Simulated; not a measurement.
# K2Mn2Sb2, HSE06: a self-consistent calculation at fixed positions

Program: an electronic-structure code (development build), plane waves with its own PAW datasets. The cell is a known structure type with other elements put in, at an estimated volume. It was generated, and needn't be a real material.

## Input

Lengths are in Å, energies in eV and positions fractional. Keys for the starting density, mixing and convergence are left out.

```yaml
crystal:
  lattice:
    - [2.089063, 3.618364, 0.0]
    - [-2.089063, 3.618364, 0.0]
    - [0.0, 0.0, 12.621785]
  atoms:
    - { symbol: K, position: [0.3333, 0.3334, 0.7018] }
    - { symbol: K, position: [0.6666, 0.6667, 0.2018] }
    - { symbol: Mn, position: [0.0, 0.0, 0.0], spin: 4.5 }
    - { symbol: Mn, position: [0.0, 0.0, 0.5], spin: 4.5 }
    - { symbol: Sb, position: [0.3333, 0.3334, 0.3923] }
    - { symbol: Sb, position: [0.6666, 0.6667, 0.8923] }
kpoints:
  mp_grid: { grid: [5, 5, 2], shift: [0, 0, 0] }
magnetization:
  spin_polarized: true
scf:
  occupations: { method: gaussian, width: 0.1123 }
hamiltonian:
  pseudopotentials: { kind: paw }
  xc: hse06
basis:
  ecutwfc: 420
```

## Result

- Free energy: -23850.5246 eV per cell, -3975.0874 eV per atom (its zero depends on the PAW datasets)
- Energy extrapolated to zero smearing: -23850.5093 eV per cell
- Valence electrons: 78
- k-points at the start of the run: 18
- Spin: collinear
- Total spin moment of the cell: about 10.0 μB

Electrons near each atom are the smooth valence density's integral over a sphere (radii in Å: K 1.40, Mn 1.40, Sb 1.40). The spheres may overlap, only waves up to 11 Å⁻¹ are summed, and the values aren't ionic charges. The spin moments are the program's own, from other spheres that don't overlap.

| Atom | Electrons | Spin moment, μB |
|---|---|---|
| K 1 | 7.86 | 0.07 |
| K 2 | 7.86 | 0.07 |
| Mn 3 | 13.86 | 4.52 |
| Mn 4 | 13.86 | 4.52 |
| Sb 5 | 13.19 | -0.16 |
| Sb 6 | 13.19 | -0.16 |

Long-wave Fourier components of the smooth valence density, as its integral over the cell times exp(-iG·r), in electrons:

| h k l | d, Å | Re | Im |
|---|---|---|---|
| 0 0 2 | 6.311 | 20.3 | 17.3 |
| 1 1 0 | 3.618 | 6.53 | 0.00 |
| 0 1 0 | 3.618 | 6.53 | 0.01 |
| 1 0 0 | 3.618 | 6.53 | -0.01 |
| 1 1 1 | 3.478 | 1.41 | -16.4 |
| 1 1 -1 | 3.478 | -1.41 | -16.4 |
| 0 1 1 | 3.478 | -1.41 | 16.4 |
| 0 1 -1 | 3.478 | 1.42 | 16.4 |
| 1 0 1 | 3.478 | -1.42 | 16.4 |
| 1 0 -1 | 3.478 | 1.41 | 16.4 |
| 0 0 4 | 3.155 | 8.28 | 17.6 |
| 1 1 2 | 3.139 | 23.4 | -5.93 |
| 1 1 -2 | 3.139 | 23.4 | 5.93 |
| 0 1 2 | 3.139 | 23.4 | -5.94 |

This state isn't known to be the ground state.
